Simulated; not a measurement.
# K, PBE: a self-consistent calculation at fixed positions

Program: an electronic-structure code (development build), plane waves with its own PAW datasets. The system is an isolated atom, molecule or cluster in a periodic box.

## Input

Lengths are in Å, energies in eV and positions fractional. Keys for the starting density, mixing and convergence are left out.

```yaml
crystal:
  lattice:
    - [9.500405, 0.0, 0.0]
    - [0.0, 5.737925, 0.0]
    - [0.0, 0.0, 7.187289]
  atoms:
    - { symbol: K, position: [0.806726, 0.633831, 0.920183] }
kpoints:
  mp_grid: { grid: [1, 1, 1], shift: [0.0, 0.0, 0.0] }
magnetization:
  spin_polarized: false
scf:
  occupations: { method: fermi_dirac }
  lower_state_search: "off"
hamiltonian:
  pseudopotentials: { kind: paw }
  xc: pbe
basis:
  ecutwfc: 420
```

## Result

- Free energy: -1537.5771 eV per cell, -1537.5771 eV per atom (its zero depends on the PAW datasets)
- Energy extrapolated to zero smearing: -1537.5077 eV per cell
- Valence electrons: 9
- k-points at the start of the run: 1
- Spin: not polarised

Electrons near each atom are the smooth valence density's integral over a sphere (radii in Å: K 1.40). The spheres may overlap, only waves up to 11 Å⁻¹ are summed, and the values aren't ionic charges.

| Atom | Electrons |
|---|---|
| K 1 | 7.77 |

Long-wave Fourier components of the smooth valence density, as its integral over the cell times exp(-iG·r), in electrons:

| h k l | d, Å | Re | Im |
|---|---|---|---|
| 1 0 0 | 9.500 | 2.86 | 7.68 |
| 0 0 1 | 7.187 | 6.69 | 3.67 |
| 0 1 0 | 5.738 | -4.71 | 5.27 |
| 1 0 1 | 5.732 | -1.04 | 7.12 |
| 1 0 -1 | 5.732 | 5.44 | 4.71 |
| 1 1 0 | 4.912 | -6.27 | -2.46 |
| 1 -1 0 | 4.912 | 3.14 | -5.96 |
| 2 0 0 | 4.750 | -5.13 | 4.43 |
| 0 1 1 | 4.484 | -6.11 | 2.16 |
| 0 1 -1 | 4.484 | -1.47 | 6.32 |
| 1 1 1 | 4.055 | -3.97 | -4.76 |
| 1 1 -1 | 4.055 | -6.14 | 0.79 |
| 1 -1 1 | 4.055 | 5.17 | -3.42 |
| 1 -1 -1 | 4.055 | -0.11 | -6.19 |

This state isn't known to be the ground state.
